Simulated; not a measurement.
# O2S2La2Tl2, PBE: a self-consistent calculation at fixed positions

Program: an electronic-structure code (development build), plane waves with its own PAW datasets. The cell is a known structure type with other elements put in, at an estimated volume. It was generated, and needn't be a real material.

## Input

Lengths are in Å, energies in eV and positions fractional. Keys for the starting density, mixing and convergence are left out.

```yaml
crystal:
  lattice:
    - [4.290023, 0.0, 0.0]
    - [0.0, 4.290023, 0.0]
    - [0.0, 0.0, 9.143565]
  atoms:
    - { symbol: O, position: [0.25, 0.75, 0.0] }
    - { symbol: O, position: [0.75, 0.25, 0.0] }
    - { symbol: S, position: [0.25, 0.25, 0.661] }
    - { symbol: S, position: [0.75, 0.75, 0.339] }
    - { symbol: La, position: [0.25, 0.25, 0.1478] }
    - { symbol: La, position: [0.75, 0.75, 0.8522] }
    - { symbol: Tl, position: [0.25, 0.75, 0.5] }
    - { symbol: Tl, position: [0.75, 0.25, 0.5] }
kpoints:
  mp_grid: { grid: [4, 4, 2], shift: [0.0, 0.0, 0.0] }
magnetization:
  spin_polarized: false
scf:
  occupations: { method: fermi_dirac }
  lower_state_search: "off"
hamiltonian:
  pseudopotentials: { kind: paw }
  xc: pbe
basis:
  ecutwfc: 420
```

## Result

- Free energy: -38333.1404 eV per cell, -4791.6426 eV per atom (its zero depends on the PAW datasets)
- Energy extrapolated to zero smearing: -38333.1197 eV per cell
- Valence electrons: 72
- k-points at the start of the run: 12
- Spin: not polarised

Electrons near each atom are the smooth valence density's integral over a sphere (radii in Å: O 0.95, S 1.32, La 1.40, Tl 1.40). The spheres may overlap, only waves up to 11 Å⁻¹ are summed, and the values aren't ionic charges.

| Atom | Electrons |
|---|---|
| O 1 | 5.59 |
| O 2 | 5.59 |
| S 3 | 5.46 |
| S 4 | 5.46 |
| La 5 | 8.10 |
| La 6 | 8.10 |
| Tl 7 | 11.59 |
| Tl 8 | 11.59 |

Long-wave Fourier components of the smooth valence density, as its integral over the cell times exp(-iG·r), in electrons:

| h k l | d, Å | Re | Im |
|---|---|---|---|
| 0 0 1 | 9.144 | -6.51 | 0.00 |
| 0 0 2 | 4.572 | 22.7 | 0.00 |
| 0 1 1 | 3.884 | -2.69 | 0.00 |
| 0 1 -1 | 3.884 | 2.69 | 0.00 |
| 1 0 1 | 3.884 | -2.69 | 0.00 |
| 1 0 -1 | 3.884 | 2.69 | 0.00 |
| 0 1 2 | 3.128 | -13.4 | 0.00 |
| 0 1 -2 | 3.128 | 13.4 | 0.00 |
| 1 0 2 | 3.128 | -13.4 | 0.00 |
| 1 0 -2 | 3.128 | 13.4 | 0.00 |
| 0 0 3 | 3.048 | -7.22 | 0.00 |
| 1 1 0 | 3.034 | 9.66 | 0.00 |
| 1 -1 0 | 3.034 | -9.66 | 0.00 |
| 1 1 1 | 2.879 | -6.25 | 0.00 |

This state isn't known to be the ground state.
